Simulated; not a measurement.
# OC2N2, a composed functional: a self-consistent calculation at fixed positions

Program: an electronic-structure code (development build), plane waves with its own PAW datasets. The system is an isolated atom, molecule or cluster in a periodic box.

## Input

Lengths are in Å, energies in eV and positions fractional. Keys for the starting density, mixing and convergence are left out.

```yaml
crystal:
  lattice:
    - [9.342398, 0.0, 0.0]
    - [0.0, 11.423998, 0.0]
    - [0.0, 0.0, 8.65492]
  atoms:
    - { symbol: O, position: [0.398624405, 0.520689851, 0.430287946] }
    - { symbol: C, position: [0.511148847, 0.606654477, 0.466542066] }
    - { symbol: "N", position: [0.601375595, 0.674010098, 0.487724645] }
    - { symbol: C, position: [0.421491701, 0.412699047, 0.503916767] }
    - { symbol: "N", position: [0.438817688, 0.325989902, 0.569712054] }
kpoints:
  mp_grid: { grid: [1, 1, 1], shift: [0.0, 0.0, 0.0] }
magnetization:
  spin_polarized: false
scf:
  occupations: { method: fermi_dirac }
  lower_state_search: "off"
hamiltonian:
  pseudopotentials: { kind: paw }
  xc: { exchange: pbe, correlation: lyp }
basis:
  ecutwfc: 420
```

## Result

- Free energy: -1833.8518 eV per cell, -366.7704 eV per atom (its zero depends on the PAW datasets)
- Energy extrapolated to zero smearing: -1833.8518 eV per cell
- Valence electrons: 24
- k-points at the start of the run: 1
- Spin: not polarised

Electrons near each atom are the smooth valence density's integral over a sphere (radii in Å: O 0.95, C 1.06, N 1.02). The spheres may overlap, only waves up to 11 Å⁻¹ are summed, and the values aren't ionic charges.

| Atom | Electrons |
|---|---|
| O 1 | 5.78 |
| C 2 | 4.79 |
| N 3 | 5.21 |
| C 4 | 4.96 |
| N 5 | 5.22 |

Long-wave Fourier components of the smooth valence density, as its integral over the cell times exp(-iG·r), in electrons:

| h k l | d, Å | Re | Im |
|---|---|---|---|
| 0 1 0 | 11.424 | -16.3 | 1.10 |
| 1 0 0 | 9.342 | -19.9 | -3.75 |
| 0 0 1 | 8.655 | -21.5 | -1.33 |
| 1 1 0 | 7.232 | 8.72 | 3.46 |
| 1 -1 0 | 7.232 | 18.2 | 4.58 |
| 0 1 1 | 6.899 | 17.5 | 0.75 |
| 0 1 -1 | 6.899 | 11.6 | -3.41 |
| 1 0 1 | 6.349 | 17.5 | 4.00 |
| 1 0 -1 | 6.349 | 18.2 | 2.18 |
| 0 2 0 | 5.712 | 2.03 | -1.68 |
| 1 1 1 | 5.550 | -9.39 | -4.89 |
| 1 1 -1 | 5.550 | -6.05 | -0.43 |
| 1 -1 1 | 5.550 | -13.0 | -5.19 |
| 1 -1 -1 | 5.550 | -19.8 | -3.30 |

This state isn't known to be the ground state.
